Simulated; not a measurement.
# F6NaYK2, a composed functional: a self-consistent calculation at fixed positions

Program: an electronic-structure code (development build), plane waves with its own PAW datasets. The cell is a known structure type with other elements put in, at an estimated volume. It was generated, and needn't be a real material.

## Input

Lengths are in Å, energies in eV and positions fractional. Keys for the starting density, mixing and convergence are left out.

```yaml
crystal:
  lattice:
    - [0.0, 4.300309, 4.300309]
    - [4.300309, 0.0, 4.300309]
    - [4.300309, 4.300309, 0.0]
  atoms:
    - { symbol: F, position: [0.756, 0.244, 0.244] }
    - { symbol: F, position: [0.244, 0.756, 0.244] }
    - { symbol: F, position: [0.244, 0.756, 0.756] }
    - { symbol: F, position: [0.756, 0.244, 0.756] }
    - { symbol: F, position: [0.244, 0.244, 0.756] }
    - { symbol: F, position: [0.756, 0.756, 0.244] }
    - { symbol: Na, position: [0.5, 0.5, 0.5] }
    - { symbol: "Y", position: [0.0, 0.0, 0.0] }
    - { symbol: K, position: [0.25, 0.25, 0.25] }
    - { symbol: K, position: [0.75, 0.75, 0.75] }
kpoints:
  mp_grid: { grid: [4, 4, 4], shift: [0.0, 0.0, 0.0] }
magnetization:
  spin_polarized: false
scf:
  occupations: { method: cold, width: 0.0444 }
  lower_state_search: "off"
hamiltonian:
  pseudopotentials: { kind: paw }
  xc: { exchange: rpw86, correlation: lda }
basis:
  ecutwfc: 420
```

## Result

- Free energy: -13555.2959 eV per cell, -1355.5296 eV per atom (its zero depends on the PAW datasets)
- Energy extrapolated to zero smearing: -13555.2959 eV per cell
- Valence electrons: 80
- k-points at the start of the run: 8
- Spin: not polarised

Electrons near each atom are the smooth valence density's integral over a sphere (radii in Å: F 0.96, Na 1.40, Y 1.40, K 1.40). The spheres may overlap, only waves up to 11 Å⁻¹ are summed, and the values aren't ionic charges.

| Atom | Electrons |
|---|---|
| F 1 | 6.75 |
| F 2 | 6.75 |
| F 3 | 6.75 |
| F 4 | 6.75 |
| F 5 | 6.75 |
| F 6 | 6.75 |
| Na 7 | 8.63 |
| Y 8 | 9.37 |
| K 9 | 7.80 |
| K 10 | 7.80 |

Long-wave Fourier components of the smooth valence density, as its integral over the cell times exp(-iG·r), in electrons:

| h k l | d, Å | Re | Im |
|---|---|---|---|
| 0 0 1 | 4.966 | 1.50 | 0.00 |
| 0 1 0 | 4.966 | 1.50 | 0.00 |
| 1 0 0 | 4.966 | 1.50 | 0.00 |
| 1 1 1 | 4.966 | 1.50 | 0.00 |
| 0 1 1 | 4.300 | 14.6 | 0.00 |
| 1 0 1 | 4.300 | 14.6 | 0.00 |
| 1 1 0 | 4.300 | 14.6 | 0.00 |
| 0 1 -1 | 3.041 | 11.2 | 0.00 |
| 1 0 -1 | 3.041 | 11.2 | 0.00 |
| 1 1 2 | 3.041 | 11.2 | 0.00 |
| 1 2 1 | 3.041 | 11.2 | 0.00 |
| 1 -1 0 | 3.041 | 11.2 | 0.00 |
| 2 1 1 | 3.041 | 11.2 | 0.00 |
| 0 1 2 | 2.593 | -2.16 | 0.00 |

This state isn't known to be the ground state.
